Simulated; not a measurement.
# HSiCaGa, a composed functional: a self-consistent calculation at fixed positions

Program: an electronic-structure code (development build), plane waves with its own PAW datasets. The cell is a crystal's, with a point defect. It was generated, and needn't be a real material.

## Input

Lengths are in Å, energies in eV and positions fractional. Keys for the starting density, mixing and convergence are left out.

```yaml
crystal:
  lattice:
    - [3.933115, 0.051353, 0.041825]
    - [-1.922085, 3.361015, 0.007338]
    - [0.048692, 0.037977, 4.730163]
  atoms:
    - { symbol: H, position: [0.676177, 0.363875, 0.911019] }
    - { symbol: Si, position: [0.324797, 0.655217, 0.419915] }
    - { symbol: Ca, position: [0.667133, 0.344561, 0.588987] }
    - { symbol: Ga, position: [0.980522, 0.978484, 0.996636] }
kpoints:
  mp_grid: { grid: [3, 3, 2], shift: [0, 0, 0] }
magnetization:
  spin_polarized: false
scf:
  occupations: { method: fermi_dirac }
hamiltonian:
  pseudopotentials: { kind: paw }
  xc:
    exchange: pbe
    correlation: pbe
    exx: [{ coeff: 0.27, omega: 0.903 }, { coeff: 0.078 }]
basis:
  ecutwfc: 420
```

## Result

The hybrid ran on the mesh above. Its free energy and density were then corrected to a 5×5×4 mesh, by adding the change that a PBE run showed between the two meshes.

- Free energy: -6247.8456 eV per cell, -1561.9614 eV per atom (its zero depends on the PAW datasets)
- Valence electrons: 28
- k-points at the start of the run: 10
- Spin: not polarised

Electrons near each atom are the smooth valence density's integral over a sphere (radii in Å: H 0.66, Si 1.40, Ca 1.40, Ga 1.40). The spheres may overlap, only waves up to 11 Å⁻¹ are summed, and the values aren't ionic charges.

| Atom | Electrons |
|---|---|
| H 1 | 0.73 |
| Si 2 | 3.34 |
| Ca 3 | 9.33 |
| Ga 4 | 11.71 |

Long-wave Fourier components of the smooth valence density, as its integral over the cell times exp(-iG·r), in electrons:

| h k l | d, Å | Re | Im |
|---|---|---|---|
| 0 0 1 | 4.729 | 3.07 | 3.64 |
| 1 0 0 | 3.439 | 5.47 | 6.05 |
| 0 1 0 | 3.385 | 4.71 | -3.26 |
| 1 -1 0 | 3.362 | 5.88 | -5.15 |
| 1 0 1 | 2.817 | 7.82 | -2.87 |
| 0 1 1 | 2.774 | 13.9 | 2.40 |
| 1 -1 1 | 2.753 | 13.8 | 1.71 |
| 1 0 -1 | 2.747 | 13.8 | -0.46 |
| 0 1 -1 | 2.732 | 8.12 | 5.21 |
| 1 -1 -1 | 2.728 | 7.48 | 3.68 |
| 0 0 2 | 2.365 | 10.3 | -2.81 |
| 1 1 0 | 1.980 | 10.7 | 1.37 |
| 1 0 2 | 1.973 | 8.21 | 4.12 |
| 2 -1 0 | 1.966 | 10.8 | 1.00 |

This state isn't known to be the ground state.
